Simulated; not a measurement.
# DyRu2Si2, PBE: a self-consistent calculation at fixed positions

Program: an electronic-structure code (development build), plane waves with its own PAW datasets. The cell matches entry 1527149 of the Crystallography Open Database, at 1.014 times its volume per atom.

## Input

Lengths are in Å, energies in eV and positions fractional. Keys for the starting density, mixing and convergence are left out.

```yaml
crystal:
  lattice:
    - [0.0, 4.149779, 0.0]
    - [4.149779, 0.0, 0.0]
    - [2.07489, 2.07489, -4.721366]
  atoms:
    - { symbol: Dy, position: [0.0, 0.0, 0.0] }
    - { symbol: Ru, position: [0.75, 0.25, 0.5] }
    - { symbol: Ru, position: [0.25, 0.75, 0.5] }
    - { symbol: Si, position: [0.354, 0.354, 0.292] }
    - { symbol: Si, position: [0.646, 0.646, 0.708] }
kpoints:
  mp_grid: { grid: [5, 5, 4], shift: [0.5, 0.5, 0.0] }
magnetization:
  spin_polarized: false
scf:
  occupations: { method: fermi_dirac }
  lower_state_search: "off"
hamiltonian:
  pseudopotentials: { kind: paw }
  xc: pbe
basis:
  ecutwfc: 420
```

## Result

- Free energy: -23634.5866 eV per cell, -4726.9173 eV per atom (its zero depends on the PAW datasets)
- Energy extrapolated to zero smearing: -23634.1714 eV per cell
- Valence electrons: 60
- k-points at the start of the run: 33
- Spin: not polarised

Electrons near each atom are the smooth valence density's integral over a sphere (radii in Å: Dy 1.40, Ru 1.40, Si 1.40). The spheres may overlap, only waves up to 11 Å⁻¹ are summed, and the values aren't ionic charges.

| Atom | Electrons |
|---|---|
| Dy 1 | 17.89 |
| Ru 2 | 15.70 |
| Ru 3 | 15.70 |
| Si 4 | 4.21 |
| Si 5 | 4.21 |

Long-wave Fourier components of the smooth valence density, as its integral over the cell times exp(-iG·r), in electrons:

| h k l | d, Å | Re | Im |
|---|---|---|---|
| 0 0 1 | 4.721 | -11.1 | 0.00 |
| 0 1 0 | 3.799 | 12.4 | 0.00 |
| 0 1 1 | 3.799 | 12.4 | 0.00 |
| 1 0 0 | 3.799 | 12.4 | 0.00 |
| 1 0 1 | 3.799 | 12.4 | 0.00 |
| 1 -1 0 | 2.934 | -4.52 | 0.00 |
| 1 1 1 | 2.934 | -4.52 | 0.00 |
| 0 1 2 | 2.508 | 12.1 | 0.00 |
| 0 1 -1 | 2.508 | 12.1 | 0.00 |
| 1 0 2 | 2.508 | 12.1 | 0.00 |
| 1 0 -1 | 2.508 | 12.1 | 0.00 |
| 1 1 0 | 2.492 | 26.4 | 0.00 |
| 1 1 2 | 2.492 | 26.4 | 0.00 |
| 1 -1 1 | 2.492 | 26.4 | 0.00 |

This state isn't known to be the ground state.
